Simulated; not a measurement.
# PtCoO2, PBE: a self-consistent calculation at fixed positions

Program: an electronic-structure code (development build), plane waves with its own PAW datasets. The cell is a known structure type with other elements put in, then strained and with its atoms displaced. It was generated, and needn't be a real material.

## Input

Lengths are in Å, energies in eV and positions fractional. Keys for the starting density, mixing and convergence are left out.

```yaml
crystal:
  lattice:
    - [1.425122, 2.459801, -0.00313]
    - [-1.436412, 2.466319, -0.002307]
    - [0.002039, -1.648615, 5.999066]
  atoms:
    - { symbol: Pt, position: [0.882916, 0.976309, 0.983475] }
    - { symbol: Co, position: [0.516476, 0.605149, 0.528706] }
    - { symbol: O, position: [0.027484, 0.118174, 0.336305] }
    - { symbol: O, position: [0.944507, 0.942136, 0.68276] }
kpoints:
  mp_grid: { grid: [7, 7, 3], shift: [0.0, 0.0, 0.0] }
magnetization:
  spin_polarized: false
scf:
  occupations: { method: fermi_dirac }
  lower_state_search: "off"
hamiltonian:
  pseudopotentials: { kind: paw }
  xc: pbe
basis:
  ecutwfc: 420
```

## Result

- Free energy: -18780.8305 eV per cell, -4695.2076 eV per atom (its zero depends on the PAW datasets)
- Energy extrapolated to zero smearing: -18780.7868 eV per cell
- Valence electrons: 47
- k-points at the start of the run: 74
- Spin: not polarised

Electrons near each atom are the smooth valence density's integral over a sphere (radii in Å: Pt 1.40, Co 1.39, O 0.95). The spheres may overlap, only waves up to 11 Å⁻¹ are summed, and the values aren't ionic charges.

| Atom | Electrons |
|---|---|
| Pt 1 | 17.13 |
| Co 2 | 17.87 |
| O 3 | 5.66 |
| O 4 | 5.83 |

Long-wave Fourier components of the smooth valence density, as its integral over the cell times exp(-iG·r), in electrons:

| h k l | d, Å | Re | Im |
|---|---|---|---|
| 0 0 1 | 5.997 | -4.83 | 4.65 |
| 0 0 2 | 2.999 | 17.4 | -1.52 |
| 0 1 0 | 2.456 | 5.99 | 6.93 |
| 1 0 0 | 2.446 | 2.46 | 7.54 |
| 1 1 -1 | 2.441 | -0.76 | 12.0 |
| 0 1 -1 | 2.390 | 18.5 | -4.76 |
| 1 0 -1 | 2.382 | 16.0 | 5.49 |
| 1 1 0 | 2.374 | 18.0 | -1.71 |
| 0 1 1 | 2.171 | 8.30 | -4.41 |
| 1 0 1 | 2.163 | 10.1 | 2.35 |
| 1 1 -2 | 2.162 | 8.61 | 0.43 |
| 0 1 -2 | 2.042 | -8.26 | 2.86 |
| 1 0 -2 | 2.038 | -8.18 | -0.10 |
| 1 1 1 | 2.030 | -7.89 | 14.3 |

This state isn't known to be the ground state.
